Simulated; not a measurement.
# BrFeBa2O6, PBE +U: a self-consistent calculation at fixed positions

Program: an electronic-structure code (development build), plane waves with its own PAW datasets. The cell is a crystal's, with a point defect. It was generated, and needn't be a real material.

## Input

Lengths are in Å, energies in eV and positions fractional. Keys for the starting density, mixing and convergence are left out.

```yaml
crystal:
  lattice:
    - [-2.946006, 2.997977, 4.205068]
    - [2.943666, -2.980247, 4.190852]
    - [2.983229, 3.017469, -4.19251]
  atoms:
    - { symbol: Br, position: [0.995132, 0.000626, 0.001037] }
    - { symbol: Fe, position: [0.506549, 0.503385, 0.002533] }
    - { symbol: Ba, position: [0.746203, 0.239834, 0.498719] }
    - { symbol: Ba, position: [0.250786, 0.745136, 0.504431] }
    - { symbol: O, position: [0.251584, 0.230859, 0.477676] }
    - { symbol: O, position: [0.247773, 0.767296, 0.005872] }
    - { symbol: O, position: [0.758431, 0.773054, 0.539756] }
    - { symbol: O, position: [0.767589, 0.235958, 0.979768] }
    - { symbol: O, position: [0.222278, 0.231455, 0.987957] }
    - { symbol: O, position: [0.757278, 0.766738, 0.993096] }
kpoints:
  mp_grid: { grid: [4, 4, 4], shift: [0.5, 0.5, 0.5] }
magnetization:
  spin_polarized: true
  magnetic_field: 207.79
scf:
  occupations: { method: fermi_dirac }
hamiltonian:
  pseudopotentials: { kind: paw }
  xc: pbe
  hubbard:
    projectors: all-electron-ortho-atomic
    sites: [{ species: Fe, l: d, u_eff: 3.89 }]
total_charge: -1
basis:
  ecutwfc: 420
```

## Result

- Free energy: -22554.5388 eV per cell, -2255.4539 eV per atom (its zero depends on the PAW datasets)
- Energy extrapolated to zero smearing: -22554.5383 eV per cell
- Valence electrons: 80
- k-points at the start of the run: 32
- Spin: collinear
- Total spin moment of the cell: about 4.0 μB

Electrons near each atom are the smooth valence density's integral over a sphere (radii in Å: Br 1.40, Fe 1.40, Ba 1.40, O 0.95). The spheres may overlap, only waves up to 11 Å⁻¹ are summed, and the values aren't ionic charges. The spin moments are the program's own, from other spheres that don't overlap.

| Atom | Electrons | Spin moment, μB |
|---|---|---|
| Br 1 | 6.83 | 0.04 |
| Fe 2 | 15.08 | 3.43 |
| Ba 3 | 7.39 | 0.00 |
| Ba 4 | 7.39 | 0.00 |
| O 5 | 5.62 | 0.03 |
| O 6 | 5.62 | 0.04 |
| O 7 | 5.63 | 0.02 |
| O 8 | 5.65 | 0.04 |
| O 9 | 5.63 | 0.03 |
| O 10 | 5.65 | 0.03 |

Eigenvalues of the Hubbard occupation matrices (spin up; spin down):

- Fe 2 3d: 0.98 0.98 1.00 1.00 1.00; 0.05 0.05 0.09 0.13 0.99

Long-wave Fourier components of the smooth valence density, as its integral over the cell times exp(-iG·r), in electrons:

| h k l | d, Å | Re | Im |
|---|---|---|---|
| 1 0 0 | 4.899 | -7.15 | 0.66 |
| 0 1 -1 | 4.880 | -7.16 | 0.09 |
| 1 0 -1 | 4.843 | -4.63 | 0.38 |
| 0 1 0 | 4.840 | -5.11 | 0.25 |
| 0 0 1 | 4.248 | 16.7 | 1.55 |
| 1 1 -1 | 4.198 | 16.7 | -2.30 |
| 1 -1 0 | 4.196 | 16.7 | 1.11 |
| 1 -1 1 | 3.007 | 11.5 | 0.99 |
| 1 1 0 | 2.990 | 11.7 | -1.02 |
| 1 1 -2 | 2.982 | 11.6 | -1.18 |
| 2 0 -1 | 2.973 | 11.8 | 0.17 |
| 1 -1 -1 | 2.963 | 12.0 | 0.28 |
| 0 2 -1 | 2.963 | 11.5 | 1.69 |
| 1 0 1 | 2.569 | -9.18 | 0.89 |

This state isn't known to be the ground state.
